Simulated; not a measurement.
# Hf2Ge2Te8, r2SCAN: a self-consistent calculation at fixed positions

Program: an electronic-structure code (development build), plane waves with its own PAW datasets. The cell is a slab in vacuum. It was generated, and needn't be a real material.

## Input

Lengths are in Å, energies in eV and positions fractional. Keys for the starting density, mixing and convergence are left out.

```yaml
crystal:
  lattice:
    - [8.236442, 0.0, 0.0]
    - [0.199221, 10.995631, 0.0]
    - [0.0, 0.0, 14.311118]
  atoms:
    - { symbol: Hf, position: [0.750686, 0.766369, 0.084612] }
    - { symbol: Hf, position: [0.282179, 0.272042, 0.008094] }
    - { symbol: Ge, position: [0.674208, 0.46591, 0.249802] }
    - { symbol: Ge, position: [0.522913, 0.956273, 0.14927] }
    - { symbol: Te, position: [0.031912, 0.728919, 0.187092] }
    - { symbol: Te, position: [0.123143, 0.255507, 0.168501] }
    - { symbol: Te, position: [0.882748, 0.008037, 0.226937] }
    - { symbol: Te, position: [0.299306, 0.448965, 0.150581] }
    - { symbol: Te, position: [0.580885, 0.696053, 0.256522] }
    - { symbol: Te, position: [0.637354, 0.194352, 0.111259] }
    - { symbol: Te, position: [0.246664, 0.969614, 0.025981] }
    - { symbol: Te, position: [0.81356, 0.508295, 0.090774] }
kpoints:
  mp_grid: { grid: [3, 2, 1], shift: [0.0, 0.5, 0.0] }
magnetization:
  spin_polarized: false
scf:
  occupations: { method: methfessel_paxton, width: 0.0116 }
  lower_state_search: "off"
hamiltonian:
  pseudopotentials: { kind: paw }
  xc: r2scan
basis:
  ecutwfc: 500
```

## Result

- Free energy: -96024.3058 eV per cell, -8002.0255 eV per atom (its zero depends on the PAW datasets)
- Energy extrapolated to zero smearing: -96024.3058 eV per cell
- Valence electrons: 208
- k-points at the start of the run: 3
- Spin: not polarised

Electrons near each atom are the smooth valence density's integral over a sphere (radii in Å: Hf 1.40, Ge 1.40, Te 1.40). The spheres may overlap, only waves up to 11 Å⁻¹ are summed, and the values aren't ionic charges.

| Atom | Electrons |
|---|---|
| Hf 1 | 23.73 |
| Hf 2 | 23.74 |
| Ge 3 | 12.62 |
| Ge 4 | 12.54 |
| Te 5 | 14.00 |
| Te 6 | 14.17 |
| Te 7 | 13.93 |
| Te 8 | 14.13 |
| Te 9 | 14.12 |
| Te 10 | 13.95 |
| Te 11 | 13.95 |
| Te 12 | 14.14 |

Long-wave Fourier components of the smooth valence density, as its integral over the cell times exp(-iG·r), in electrons:

| h k l | d, Å | Re | Im |
|---|---|---|---|
| 0 0 1 | 14.311 | 120 | -132 |
| 0 1 0 | 10.996 | -2.73 | -0.92 |
| 0 1 1 | 8.719 | 18.4 | -5.56 |
| 0 1 -1 | 8.719 | -7.88 | -21.3 |
| 1 0 0 | 8.235 | -8.75 | 13.9 |
| 0 0 2 | 7.156 | -9.62 | -107 |
| 1 0 1 | 7.138 | 25.2 | -6.31 |
| 1 0 -1 | 7.138 | -34.0 | -12.3 |
| 1 1 0 | 6.649 | -46.6 | -1.98 |
| 1 -1 0 | 6.535 | 51.1 | -10.8 |
| 1 1 1 | 6.030 | -47.9 | 17.6 |
| 1 1 -1 | 6.030 | -48.6 | -8.45 |
| 0 1 2 | 5.997 | 13.5 | -22.6 |
| 0 1 -2 | 5.997 | 9.46 | -23.2 |

This state isn't known to be the ground state.
